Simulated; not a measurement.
# H6Cs2Be2, a composed functional: a self-consistent calculation at fixed positions

Program: an electronic-structure code (development build), plane waves with its own PAW datasets. The cell is strained, with displaced atoms. It was generated, and needn't be a real material.

## Input

Lengths are in Å, energies in eV and positions fractional. Keys for the starting density, mixing and convergence are left out.

```yaml
crystal:
  lattice:
    - [5.144331, -0.000331, 0.020333]
    - [-0.000386, 5.946981, -0.012949]
    - [-2.413113, -0.016122, 7.61431]
  atoms:
    - { symbol: H, position: [0.907014, 0.244815, 0.629552] }
    - { symbol: H, position: [0.093424, 0.763865, 0.368241] }
    - { symbol: Cs, position: [0.202668, 0.747024, 0.771565] }
    - { symbol: Cs, position: [0.821963, 0.267841, 0.228102] }
    - { symbol: H, position: [0.688326, 0.437052, 0.833301] }
    - { symbol: H, position: [0.322623, 0.948985, 0.159212] }
    - { symbol: H, position: [0.302396, 0.552221, 0.165198] }
    - { symbol: H, position: [0.696548, 0.043673, 0.825799] }
    - { symbol: Be, position: [0.775988, 0.252795, 0.770178] }
    - { symbol: Be, position: [0.24018, 0.758378, 0.242502] }
kpoints:
  mp_grid: { grid: [4, 3, 3], shift: [0.5, 0.0, 0.0] }
magnetization:
  spin_polarized: false
scf:
  occupations: { method: fermi_dirac }
  lower_state_search: "off"
hamiltonian:
  pseudopotentials: { kind: paw }
  xc: { exchange: r2scan, correlation: pbesol }
basis:
  ecutwfc: 500
```

## Result

- Free energy: -11678.7084 eV per cell, -1167.8708 eV per atom (its zero depends on the PAW datasets)
- Energy extrapolated to zero smearing: -11678.7084 eV per cell
- Valence electrons: 28
- k-points at the start of the run: 18
- Spin: not polarised

Electrons near each atom are the smooth valence density's integral over a sphere (radii in Å: H 0.66, Cs 1.40, Be 1.31). The spheres may overlap, only waves up to 11 Å⁻¹ are summed, and the values aren't ionic charges.

| Atom | Electrons |
|---|---|
| H 1 | 0.68 |
| H 2 | 0.70 |
| Cs 3 | 6.69 |
| Cs 4 | 6.69 |
| H 5 | 0.74 |
| H 6 | 0.70 |
| H 7 | 0.70 |
| H 8 | 0.70 |
| Be 9 | 2.22 |
| Be 10 | 2.13 |

Long-wave Fourier components of the smooth valence density, as its integral over the cell times exp(-iG·r), in electrons:

| h k l | d, Å | Re | Im |
|---|---|---|---|
| 0 0 1 | 7.624 | 2.97 | 0.05 |
| 0 1 0 | 5.947 | -0.61 | -0.01 |
| 1 0 0 | 4.910 | 4.66 | -0.30 |
| 1 0 -1 | 4.837 | -5.32 | 0.65 |
| 0 1 -1 | 4.699 | 5.90 | -0.51 |
| 0 1 1 | 4.679 | -6.21 | 0.43 |
| 0 0 2 | 3.812 | -12.3 | -0.01 |
| 1 -1 0 | 3.789 | -12.3 | 0.33 |
| 1 1 0 | 3.784 | 11.8 | -1.04 |
| 1 1 -1 | 3.755 | 3.76 | -0.69 |
| 1 -1 -1 | 3.750 | -2.84 | 0.09 |
| 1 0 1 | 3.661 | 0.82 | -0.52 |
| 1 0 -2 | 3.571 | -2.28 | 0.18 |
| 0 1 -2 | 3.216 | 2.73 | -0.08 |

This state isn't known to be the ground state.
